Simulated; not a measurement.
# Cu3Au, HSE06: a self-consistent calculation at fixed positions

Program: an electronic-structure code (development build), plane waves with its own PAW datasets. The cell is a known structure type with other elements put in, at an estimated volume. It was generated, and needn't be a real material.

## Input

Lengths are in Å, energies in eV and positions fractional. Keys for the starting density, mixing and convergence are left out.

```yaml
crystal:
  lattice:
    - [4.055903, 0.0, 0.0]
    - [0.0, 4.055903, 0.0]
    - [0.0, 0.0, 4.055903]
  atoms:
    - { symbol: Cu, position: [0.0, 0.5, 0.5], spin: 1.0 }
    - { symbol: Cu, position: [0.5, 0.0, 0.5], spin: 1.0 }
    - { symbol: Cu, position: [0.5, 0.5, 0.0], spin: 1.0 }
    - { symbol: Au, position: [0.0, 0.0, 0.0], spin: 0.0 }
kpoints:
  mp_grid: { grid: [5, 5, 5], shift: [0, 0, 0] }
magnetization:
  spin_polarized: true
scf:
  occupations: { method: fermi_dirac, width: 0.0132 }
hamiltonian:
  pseudopotentials: { kind: paw }
  xc: hse06
basis:
  ecutwfc: 420
```

## Result

- Free energy: -33024.1763 eV per cell, -8256.0441 eV per atom (its zero depends on the PAW datasets)
- Energy extrapolated to zero smearing: -33024.1754 eV per cell
- Valence electrons: 76
- k-points at the start of the run: 10
- Spin: collinear
- Total spin moment of the cell: about 0.1 μB

Electrons near each atom are the smooth valence density's integral over a sphere (radii in Å: Cu 1.40, Au 1.40). The spheres may overlap, only waves up to 11 Å⁻¹ are summed, and the values aren't ionic charges. The spin moments are the program's own, from other spheres that don't overlap.

| Atom | Electrons | Spin moment, μB |
|---|---|---|
| Cu 1 | 18.11 | 0.02 |
| Cu 2 | 18.11 | 0.02 |
| Cu 3 | 18.11 | 0.02 |
| Au 4 | 17.56 | 0.03 |

Long-wave Fourier components of the smooth valence density, as its integral over the cell times exp(-iG·r), in electrons:

| h k l | d, Å | Re | Im |
|---|---|---|---|
| 0 0 1 | 4.056 | -1.83 | 0.00 |
| 0 1 0 | 4.056 | -1.83 | 0.00 |
| 1 0 0 | 4.056 | -1.83 | 0.00 |
| 0 1 1 | 2.868 | -3.08 | 0.00 |
| 0 1 -1 | 2.868 | -3.08 | 0.00 |
| 1 0 1 | 2.868 | -3.08 | 0.00 |
| 1 0 -1 | 2.868 | -3.08 | 0.00 |
| 1 1 0 | 2.868 | -3.08 | 0.00 |
| 1 -1 0 | 2.868 | -3.08 | 0.00 |
| 1 1 1 | 2.342 | 47.3 | 0.00 |
| 1 1 -1 | 2.342 | 47.3 | 0.00 |
| 1 -1 1 | 2.342 | 47.3 | 0.00 |
| 1 -1 -1 | 2.342 | 47.3 | 0.00 |
| 0 0 2 | 2.028 | 42.1 | 0.00 |

This state isn't known to be the ground state.
